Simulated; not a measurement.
# Fe6V4Si6, a composed functional: a self-consistent calculation at fixed positions

Program: an electronic-structure code (development build), plane waves with its own PAW datasets. The cell is a known structure type with other elements put in, at an estimated volume. It was generated, and needn't be a real material.

## Input

Lengths are in Å, energies in eV and positions fractional. Keys for the starting density, mixing and convergence are left out.

```yaml
crystal:
  lattice:
    - [4.661836, 0.0, 0.0]
    - [-1.235569, 6.219018, 0.0]
    - [-2.062024, -1.921053, 6.967787]
  atoms:
    - { symbol: Fe, position: [0.0379, 0.29782, 0.41027] }
    - { symbol: Fe, position: [0.9621, 0.70218, 0.58973] }
    - { symbol: Fe, position: [0.13449, 0.31956, 0.05623] }
    - { symbol: Fe, position: [0.86551, 0.68044, 0.94377] }
    - { symbol: Fe, position: [0.36147, 0.02378, 0.22702] }
    - { symbol: Fe, position: [0.63853, 0.97622, 0.77298] }
    - { symbol: V, position: [0.0633, 0.6522, 0.2757] }
    - { symbol: V, position: [0.9367, 0.3478, 0.7243] }
    - { symbol: V, position: [0.4058, 0.6734, 0.0383] }
    - { symbol: V, position: [0.5942, 0.3266, 0.9617] }
    - { symbol: Si, position: [0.2808, 0.0509, 0.5372] }
    - { symbol: Si, position: [0.7192, 0.9491, 0.4628] }
    - { symbol: Si, position: [0.5428, 0.4147, 0.3476] }
    - { symbol: Si, position: [0.4572, 0.5853, 0.6524] }
    - { symbol: Si, position: [0.8222, 0.0191, 0.1174] }
    - { symbol: Si, position: [0.1778, 0.9809, 0.8826] }
kpoints:
  mp_grid: { grid: [4, 3, 3], shift: [0.5, 0.0, 0.5] }
magnetization:
  spin_polarized: false
scf:
  occupations: { method: fermi_dirac, width: 0.0125 }
  lower_state_search: "off"
hamiltonian:
  pseudopotentials: { kind: paw }
  xc: { exchange: r2scan, correlation: pbesol }
basis:
  ecutwfc: 500
```

## Result

- Free energy: -42468.4603 eV per cell, -2654.2788 eV per atom (its zero depends on the PAW datasets)
- Energy extrapolated to zero smearing: -42468.4562 eV per cell
- Valence electrons: 172
- k-points at the start of the run: 18
- Spin: not polarised

Electrons near each atom are the smooth valence density's integral over a sphere (radii in Å: Fe 1.40, V 1.40, Si 1.40). The spheres may overlap, only waves up to 11 Å⁻¹ are summed, and the values aren't ionic charges.

| Atom | Electrons |
|---|---|
| Fe 1 | 16.21 |
| Fe 2 | 16.21 |
| Fe 3 | 16.43 |
| Fe 4 | 16.43 |
| Fe 5 | 16.36 |
| Fe 6 | 16.36 |
| V 7 | 12.25 |
| V 8 | 12.25 |
| V 9 | 12.51 |
| V 10 | 12.51 |
| Si 11 | 3.80 |
| Si 12 | 3.80 |
| Si 13 | 3.67 |
| Si 14 | 3.67 |
| Si 15 | 3.92 |
| Si 16 | 3.92 |

Long-wave Fourier components of the smooth valence density, as its integral over the cell times exp(-iG·r), in electrons:

| h k l | d, Å | Re | Im |
|---|---|---|---|
| 0 0 1 | 6.968 | 21.2 | 0.00 |
| 0 1 0 | 5.995 | -9.62 | 0.00 |
| 0 1 -1 | 5.293 | 1.03 | 0.00 |
| 1 0 -1 | 4.365 | 14.0 | 0.00 |
| 1 0 0 | 4.324 | 25.6 | 0.00 |
| 1 -1 0 | 4.051 | -19.6 | 0.00 |
| 0 1 1 | 4.044 | -13.2 | 0.00 |
| 1 -1 -1 | 3.710 | 12.9 | 0.00 |
| 0 0 2 | 3.484 | 6.69 | 0.00 |
| 0 1 -2 | 3.435 | -37.7 | 0.00 |
| 1 1 -1 | 3.372 | 14.6 | 0.00 |
| 1 -1 1 | 3.326 | 4.02 | 0.00 |
| 1 0 -2 | 3.285 | 23.0 | 0.00 |
| 1 0 1 | 3.233 | -54.8 | 0.00 |

This state isn't known to be the ground state.
